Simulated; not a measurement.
# B8N7, PBE: a self-consistent calculation at fixed positions

Program: an electronic-structure code (development build), plane waves with its own PAW datasets. The cell is a crystal's, with a point defect. It was generated, and needn't be a real material.

## Input

Lengths are in Å, energies in eV and positions fractional. Keys for the starting density, mixing and convergence are left out.

```yaml
crystal:
  lattice:
    - [0.0, 3.58402577, 3.58402577]
    - [3.58402577, 0.0, 3.58402577]
    - [3.58402577, 3.58402577, 0.0]
  atoms:
    - { symbol: B, position: [0.0, 0.0, 0.0] }
    - { symbol: B, position: [0.0, 0.0, 0.5] }
    - { symbol: B, position: [0.0, 0.5, 0.0] }
    - { symbol: B, position: [0.995978019, 0.50134066, 0.50134066], spin: 0.25 }
    - { symbol: B, position: [0.5, 0.0, 0.0] }
    - { symbol: B, position: [0.50134066, 0.995978019, 0.50134066], spin: 0.25 }
    - { symbol: B, position: [0.50134066, 0.50134066, 0.995978019], spin: 0.25 }
    - { symbol: B, position: [0.50134066, 0.50134066, 0.50134066], spin: 0.25 }
    - { symbol: "N", position: [0.125, 0.125, 0.125] }
    - { symbol: "N", position: [0.125, 0.125, 0.625] }
    - { symbol: "N", position: [0.125, 0.625, 0.125] }
    - { symbol: "N", position: [0.125, 0.625, 0.625] }
    - { symbol: "N", position: [0.625, 0.125, 0.125] }
    - { symbol: "N", position: [0.625, 0.125, 0.625] }
    - { symbol: "N", position: [0.625, 0.625, 0.125] }
kpoints:
  mp_grid: { grid: [4, 4, 4], shift: [0.0, 0.0, 0.0] }
magnetization:
  spin_polarized: true
scf:
  occupations: { method: fermi_dirac, width: 0.0298 }
hamiltonian:
  pseudopotentials: { kind: paw }
  xc: pbe
basis:
  ecutwfc: 420
```

## Result

- Free energy: -3947.2071 eV per cell, -263.1471 eV per atom (its zero depends on the PAW datasets)
- Energy extrapolated to zero smearing: -3947.2031 eV per cell
- Valence electrons: 59
- k-points at the start of the run: 8
- Spin: collinear, with every site's spin moment under 0.01 μB

Electrons near each atom are the smooth valence density's integral over a sphere (radii in Å: B 1.15, N 1.02). The spheres may overlap, only waves up to 11 Å⁻¹ are summed, and the values aren't ionic charges.

| Atom | Electrons |
|---|---|
| B 1 | 4.40 |
| B 2 | 4.40 |
| B 3 | 4.40 |
| B 4 | 3.82 |
| B 5 | 4.40 |
| B 6 | 3.82 |
| B 7 | 3.82 |
| B 8 | 3.82 |
| N 9 | 5.54 |
| N 10 | 5.51 |
| N 11 | 5.51 |
| N 12 | 5.51 |
| N 13 | 5.51 |
| N 14 | 5.51 |
| N 15 | 5.51 |

Long-wave Fourier components of the smooth valence density, as its integral over the cell times exp(-iG·r), in electrons:

| h k l | d, Å | Re | Im |
|---|---|---|---|
| 0 0 1 | 4.138 | 2.85 | -2.73 |
| 0 1 0 | 4.138 | 2.85 | -2.73 |
| 1 0 0 | 4.138 | 2.85 | -2.73 |
| 1 1 1 | 4.138 | -2.85 | -2.73 |
| 0 1 1 | 3.584 | 0.00 | 3.62 |
| 1 0 1 | 3.584 | 0.00 | 3.62 |
| 1 1 0 | 3.584 | 0.00 | 3.62 |
| 0 1 -1 | 2.534 | -2.85 | 0.00 |
| 1 0 -1 | 2.534 | -2.85 | 0.00 |
| 1 1 2 | 2.534 | 2.85 | 0.00 |
| 1 2 1 | 2.534 | 2.85 | 0.00 |
| 1 -1 0 | 2.534 | -2.85 | 0.00 |
| 2 1 1 | 2.534 | 2.85 | 0.00 |
| 0 1 2 | 2.161 | -1.61 | -1.70 |

This state isn't known to be the ground state.
